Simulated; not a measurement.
# SiGa7, a composed functional: a self-consistent calculation at fixed positions

Program: an electronic-structure code (development build), plane waves with its own PAW datasets. The cell is a crystal's, with a point defect. It was generated, and needn't be a real material.

## Input

Lengths are in Å, energies in eV and positions fractional. Keys for the starting density, mixing and convergence are left out.

```yaml
crystal:
  lattice:
    - [-2.728933, 0.004288, 5.400979]
    - [-0.011373, -7.350497, -0.011599]
    - [2.728303, 0.007058, 1.800008]
  atoms:
    - { symbol: Si, position: [0.107801, 0.882453, 0.075793] }
    - { symbol: Ga, position: [0.581305, 0.863228, 0.513319] }
    - { symbol: Ga, position: [0.329355, 0.609937, 0.3385] }
    - { symbol: Ga, position: [0.847903, 0.622348, 0.760747] }
    - { symbol: Ga, position: [0.462856, 0.119167, 0.561255] }
    - { symbol: Ga, position: [0.91751, 0.131513, 0.988446] }
    - { symbol: Ga, position: [0.165803, 0.38109, 0.155979] }
    - { symbol: Ga, position: [0.614109, 0.35715, 0.654895] }
kpoints:
  mp_grid: { grid: [3, 3, 6], shift: [0.0, 0.5, 0.0] }
magnetization:
  spin_polarized: false
scf:
  occupations: { method: fermi_dirac }
  lower_state_search: "off"
hamiltonian:
  pseudopotentials: { kind: paw }
  xc: { exchange: rpw86, correlation: pbe }
basis:
  ecutwfc: 420
```

## Result

- Free energy: -27335.5319 eV per cell, -3416.9415 eV per atom (its zero depends on the PAW datasets)
- Energy extrapolated to zero smearing: -27335.4807 eV per cell
- Valence electrons: 95
- k-points at the start of the run: 28
- Spin: not polarised

Electrons near each atom are the smooth valence density's integral over a sphere (radii in Å: Si 1.40, Ga 1.40). The spheres may overlap, only waves up to 11 Å⁻¹ are summed, and the values aren't ionic charges.

| Atom | Electrons |
|---|---|
| Si 1 | 3.22 |
| Ga 2 | 12.39 |
| Ga 3 | 12.34 |
| Ga 4 | 11.99 |
| Ga 5 | 12.73 |
| Ga 6 | 12.16 |
| Ga 7 | 12.29 |
| Ga 8 | 12.41 |

Long-wave Fourier components of the smooth valence density, as its integral over the cell times exp(-iG·r), in electrons:

| h k l | d, Å | Re | Im |
|---|---|---|---|
| 0 1 0 | 7.350 | -7.04 | -7.32 |
| 1 0 0 | 6.011 | -10.9 | 3.83 |
| 1 -1 0 | 4.655 | -3.97 | 9.62 |
| 1 1 0 | 4.651 | -7.31 | 5.65 |
| 0 2 0 | 3.675 | -0.66 | -8.50 |
| 0 0 1 | 3.247 | -12.0 | 5.82 |
| 1 -2 0 | 3.137 | 0.92 | 4.69 |
| 1 2 0 | 3.134 | 1.54 | -13.8 |
| 2 0 0 | 3.006 | 6.58 | 2.36 |
| 1 0 1 | 3.005 | 7.95 | -6.01 |
| 0 1 -1 | 2.975 | -4.43 | -12.6 |
| 0 1 1 | 2.965 | -0.61 | -5.82 |
| 1 -1 1 | 2.786 | 41.7 | 9.48 |
| 2 -1 0 | 2.783 | 28.0 | 9.99 |

This state isn't known to be the ground state.
